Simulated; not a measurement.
# Al2Lu, PBEsol: a self-consistent calculation at fixed positions

Program: an electronic-structure code (development build), plane waves with its own PAW datasets. The cell is a known structure type with other elements put in, at an estimated volume. It was generated, and needn't be a real material.

## Input

Lengths are in Å, energies in eV and positions fractional. Keys for the starting density, mixing and convergence are left out.

```yaml
crystal:
  lattice:
    - [4.175611, 0.0, 0.0]
    - [-2.087806, 3.616186, 0.0]
    - [0.0, 0.0, 3.96055]
  atoms:
    - { symbol: Al, position: [0.3333, 0.6667, 0.5] }
    - { symbol: Al, position: [0.6666, 0.3333, 0.5] }
    - { symbol: Lu, position: [0.0, 0.0, 0.0] }
kpoints:
  mp_grid: { grid: [5, 5, 5], shift: [0.0, 0.0, 0.5] }
magnetization:
  spin_polarized: false
scf:
  occupations: { method: fermi_dirac }
  lower_state_search: "off"
hamiltonian:
  pseudopotentials: { kind: paw }
  xc: pbesol
basis:
  ecutwfc: 420
```

## Result

- Free energy: -15661.4643 eV per cell, -5220.4881 eV per atom (its zero depends on the PAW datasets)
- Energy extrapolated to zero smearing: -15661.4418 eV per cell
- Valence electrons: 31
- k-points at the start of the run: 27
- Spin: not polarised

Electrons near each atom are the smooth valence density's integral over a sphere (radii in Å: Al 1.40, Lu 1.40). The spheres may overlap, only waves up to 11 Å⁻¹ are summed, and the values aren't ionic charges.

| Atom | Electrons |
|---|---|
| Al 1 | 2.41 |
| Al 2 | 2.41 |
| Lu 3 | 22.88 |

Long-wave Fourier components of the smooth valence density, as its integral over the cell times exp(-iG·r), in electrons:

| h k l | d, Å | Re | Im |
|---|---|---|---|
| 0 0 1 | 3.961 | 17.3 | 0.00 |
| 0 1 0 | 3.616 | 17.9 | 0.00 |
| 1 0 0 | 3.616 | 17.9 | 0.00 |
| 1 -1 0 | 3.616 | 17.9 | 0.00 |
| 0 1 1 | 2.671 | 16.2 | 0.00 |
| 0 1 -1 | 2.671 | 16.2 | 0.00 |
| 1 0 1 | 2.671 | 16.2 | 0.00 |
| 1 0 -1 | 2.671 | 16.2 | 0.00 |
| 1 -1 1 | 2.671 | 16.2 | 0.00 |
| 1 -1 -1 | 2.671 | 16.2 | 0.00 |
| 1 -2 0 | 2.088 | 12.8 | 0.00 |
| 1 1 0 | 2.088 | 12.8 | 0.00 |
| 2 -1 0 | 2.088 | 12.8 | 0.00 |
| 0 0 2 | 1.980 | 12.3 | 0.00 |

This state isn't known to be the ground state.
